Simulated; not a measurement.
# Pb10O10Ti5, r2SCAN: a self-consistent calculation at fixed positions

Program: an electronic-structure code (development build), plane waves with its own PAW datasets. The cell is a slab in vacuum. It was generated, and needn't be a real material.

## Input

Lengths are in Å, energies in eV and positions fractional. Keys for the starting density, mixing and convergence are left out.

```yaml
crystal:
  lattice:
    - [6.919077, 0.0, 0.0]
    - [-1.060849, -3.681716, 0.0]
    - [0.0, 0.0, 34.37905204]
  atoms:
    - { symbol: Pb, position: [0.706818, 0.864805, 0.24724358] }
    - { symbol: Pb, position: [0.871183, 0.921241, 0.36088811] }
    - { symbol: Pb, position: [0.061776, 0.018378, 0.46714267] }
    - { symbol: Pb, position: [0.232795, 0.159367, 0.57186988] }
    - { symbol: Pb, position: [0.391986, 0.216667, 0.67467183] }
    - { symbol: Pb, position: [0.456667, 0.207359, 0.32184501] }
    - { symbol: Pb, position: [0.600532, 0.27978, 0.43503696] }
    - { symbol: Pb, position: [0.779695, 0.413562, 0.54210343] }
    - { symbol: Pb, position: [0.960734, 0.479117, 0.64310069] }
    - { symbol: Pb, position: [0.079535, 0.571835, 0.75275642] }
    - { symbol: O, position: [0.628343, 0.784099, 0.31993261] }
    - { symbol: O, position: [0.798422, 0.92849, 0.42819362] }
    - { symbol: O, position: [0.976389, 0.987596, 0.53464674] }
    - { symbol: O, position: [0.133541, 0.028826, 0.64148009] }
    - { symbol: O, position: [0.286114, 0.101838, 0.73628193] }
    - { symbol: O, position: [0.574882, 0.256623, 0.26373173] }
    - { symbol: O, position: [0.70522, 0.375297, 0.36943323] }
    - { symbol: O, position: [0.865386, 0.3944, 0.47777062] }
    - { symbol: O, position: [0.058906, 0.516178, 0.5841956] }
    - { symbol: O, position: [0.188525, 0.591301, 0.68734401] }
    - { symbol: Ti, position: [0.092249, 0.545468, 0.29832381] }
    - { symbol: Ti, position: [0.244807, 0.679565, 0.39617071] }
    - { symbol: Ti, position: [0.428947, 0.684309, 0.50761666] }
    - { symbol: Ti, position: [0.567105, 0.763119, 0.60908338] }
    - { symbol: Ti, position: [0.72645, 0.910691, 0.71721738] }
kpoints:
  mp_grid: { grid: [3, 5, 1], shift: [0.0, 0.5, 0.0] }
magnetization:
  spin_polarized: false
scf:
  occupations: { method: fermi_dirac }
  lower_state_search: "off"
hamiltonian:
  pseudopotentials: { kind: paw }
  xc: r2scan
efield:
  axis: 3
  dipole_correction: true
basis:
  ecutwfc: 500
```

## Result

- Free energy: -137392.1378 eV per cell, -5495.6855 eV per atom (its zero depends on the PAW datasets)
- Energy extrapolated to zero smearing: -137391.6254 eV per cell
- Valence electrons: 260
- k-points at the start of the run: 8
- Spin: not polarised

Electrons near each atom are the smooth valence density's integral over a sphere (radii in Å: Pb 1.40, O 0.95, Ti 1.40). The spheres may overlap, only waves up to 11 Å⁻¹ are summed, and the values aren't ionic charges.

| Atom | Electrons |
|---|---|
| Pb 1 | 12.04 |
| Pb 2 | 12.13 |
| Pb 3 | 12.01 |
| Pb 4 | 12.15 |
| Pb 5 | 12.12 |
| Pb 6 | 12.11 |
| Pb 7 | 12.01 |
| Pb 8 | 12.00 |
| Pb 9 | 12.20 |
| Pb 10 | 11.93 |
| O 11 | 5.71 |
| O 12 | 5.68 |
| O 13 | 5.69 |
| O 14 | 5.76 |
| O 15 | 5.55 |
| O 16 | 5.72 |
| O 17 | 5.70 |
| O 18 | 5.65 |
| O 19 | 5.75 |
| O 20 | 5.67 |
| Ti 21 | 10.41 |
| Ti 22 | 10.42 |
| Ti 23 | 10.46 |
| Ti 24 | 10.46 |
| Ti 25 | 10.37 |

Long-wave Fourier components of the smooth valence density, as its integral over the cell times exp(-iG·r), in electrons:

| h k l | d, Å | Re | Im |
|---|---|---|---|
| 0 0 1 | 34.379 | -155 | 3.85 |
| 0 0 2 | 17.189 | -14.1 | -2.62 |
| 0 0 3 | 11.460 | 47.6 | 0.57 |
| 0 0 4 | 8.595 | 11.8 | -2.61 |
| 0 0 5 | 6.876 | -22.7 | 4.23 |
| 1 0 0 | 6.649 | 10.1 | 8.33 |
| 1 0 1 | 6.528 | 23.3 | 15.9 |
| 1 0 -1 | 6.528 | -41.9 | -25.2 |
| 1 0 2 | 6.201 | -9.21 | -5.09 |
| 1 0 -2 | 6.201 | 27.8 | 10.2 |
| 1 0 3 | 5.751 | -14.0 | -16.6 |
| 1 0 -3 | 5.751 | -3.71 | 0.95 |
| 0 0 6 | 5.730 | -9.96 | 0.06 |
| 1 0 4 | 5.259 | -0.20 | 6.48 |

This state isn't known to be the ground state.
